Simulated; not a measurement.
# Bi2O2, r2SCAN: a self-consistent calculation at fixed positions

Program: an electronic-structure code (development build), plane waves with its own PAW datasets. The cell is a known structure type with other elements put in, at an estimated volume. It was generated, and needn't be a real material.

## Input

Lengths are in Å, energies in eV and positions fractional. Keys for the starting density, mixing and convergence are left out.

```yaml
crystal:
  lattice:
    - [4.040792, 0.0, 0.0]
    - [-2.020396, 3.499429, 0.0]
    - [0.0, 0.0, 6.474842]
  atoms:
    - { symbol: Bi, position: [0.33333, 0.66667, 0.0] }
    - { symbol: Bi, position: [0.66666, 0.33333, 0.5] }
    - { symbol: O, position: [0.33333, 0.66667, 0.345] }
    - { symbol: O, position: [0.66666, 0.33333, 0.845] }
kpoints:
  mp_grid: { grid: [5, 5, 3], shift: [0.0, 0.0, 0.0] }
magnetization:
  spin_polarized: false
scf:
  occupations: { method: gaussian, width: 0.1613 }
  lower_state_search: "off"
hamiltonian:
  pseudopotentials: { kind: paw }
  xc: r2scan
basis:
  ecutwfc: 500
```

## Result

- Free energy: -25955.3769 eV per cell, -6488.8442 eV per atom (its zero depends on the PAW datasets)
- Energy extrapolated to zero smearing: -25955.3406 eV per cell
- Valence electrons: 42
- k-points at the start of the run: 10
- Spin: not polarised

Electrons near each atom are the smooth valence density's integral over a sphere (radii in Å: Bi 1.40, O 0.95). The spheres may overlap, only waves up to 11 Å⁻¹ are summed, and the values aren't ionic charges.

| Atom | Electrons |
|---|---|
| Bi 1 | 12.58 |
| Bi 2 | 12.58 |
| O 3 | 5.57 |
| O 4 | 5.57 |

Long-wave Fourier components of the smooth valence density, as its integral over the cell times exp(-iG·r), in electrons:

| h k l | d, Å | Re | Im |
|---|---|---|---|
| 0 1 0 | 3.499 | -13.9 | 0.00 |
| 1 0 0 | 3.499 | -13.9 | 0.00 |
| 1 -1 0 | 3.499 | -13.9 | 0.00 |
| 0 0 2 | 3.237 | 13.5 | 8.89 |
| 0 1 1 | 3.079 | 6.55 | 9.48 |
| 0 1 -1 | 3.079 | -6.55 | 9.48 |
| 1 0 1 | 3.079 | -6.55 | -9.48 |
| 1 0 -1 | 3.079 | 6.55 | -9.48 |
| 1 -1 1 | 3.079 | 6.55 | 9.48 |
| 1 -1 -1 | 3.079 | -6.55 | 9.48 |
| 0 1 2 | 2.376 | -4.54 | -3.48 |
| 0 1 -2 | 2.376 | -4.54 | 3.48 |
| 1 0 2 | 2.376 | -4.54 | -3.48 |
| 1 0 -2 | 2.376 | -4.54 | 3.48 |

This state isn't known to be the ground state.
